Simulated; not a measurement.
# Si2Ru2Tm, a composed functional: a self-consistent calculation at fixed positions

Program: an electronic-structure code (development build), plane waves with its own PAW datasets. The cell is a known structure type with other elements put in, at an estimated volume. It was generated, and needn't be a real material.

## Input

Lengths are in Å, energies in eV and positions fractional. Keys for the starting density, mixing and convergence are left out.

```yaml
crystal:
  lattice:
    - [0.0, 4.120052, 0.0]
    - [4.120052, 0.0, 0.0]
    - [2.060026, 2.060026, -4.754175]
  atoms:
    - { symbol: Si, position: [0.371, 0.371, 0.258] }
    - { symbol: Si, position: [0.629, 0.629, 0.742] }
    - { symbol: Ru, position: [0.75, 0.25, 0.5] }
    - { symbol: Ru, position: [0.25, 0.75, 0.5] }
    - { symbol: Tm, position: [0.0, 0.0, 0.0] }
kpoints:
  mp_grid: { grid: [5, 5, 4], shift: [0.5, 0.5, 0.0] }
magnetization:
  spin_polarized: false
scf:
  occupations: { method: methfessel_paxton, width: 0.0611 }
  lower_state_search: "off"
hamiltonian:
  pseudopotentials: { kind: paw }
  xc: { exchange: { b88: 0.44, rpbe: 0.56 }, correlation: lyp }
basis:
  ecutwfc: 420
```

## Result

- Free energy: -25979.2531 eV per cell, -5195.8506 eV per atom (its zero depends on the PAW datasets)
- Energy extrapolated to zero smearing: -25979.2559 eV per cell
- Valence electrons: 63
- k-points at the start of the run: 33
- Spin: not polarised

Electrons near each atom are the smooth valence density's integral over a sphere (radii in Å: Si 1.40, Ru 1.40, Tm 1.40). The spheres may overlap, only waves up to 11 Å⁻¹ are summed, and the values aren't ionic charges.

| Atom | Electrons |
|---|---|
| Si 1 | 4.14 |
| Si 2 | 4.14 |
| Ru 3 | 15.60 |
| Ru 4 | 15.60 |
| Tm 5 | 20.90 |

Long-wave Fourier components of the smooth valence density, as its integral over the cell times exp(-iG·r), in electrons:

| h k l | d, Å | Re | Im |
|---|---|---|---|
| 0 0 1 | 4.754 | -7.01 | 0.00 |
| 0 1 0 | 3.780 | 15.2 | 0.00 |
| 0 1 1 | 3.780 | 15.2 | 0.00 |
| 1 0 0 | 3.780 | 15.2 | 0.00 |
| 1 0 1 | 3.780 | 15.2 | 0.00 |
| 1 1 1 | 2.913 | -1.32 | 0.00 |
| 1 -1 0 | 2.913 | -1.32 | 0.00 |
| 0 1 2 | 2.512 | 15.0 | 0.00 |
| 0 1 -1 | 2.512 | 15.0 | 0.00 |
| 1 0 2 | 2.512 | 15.0 | 0.00 |
| 1 0 -1 | 2.512 | 15.0 | 0.00 |
| 1 1 0 | 2.484 | 29.7 | 0.00 |
| 1 1 2 | 2.484 | 29.7 | 0.00 |
| 1 -1 1 | 2.484 | 29.7 | 0.00 |

This state isn't known to be the ground state.
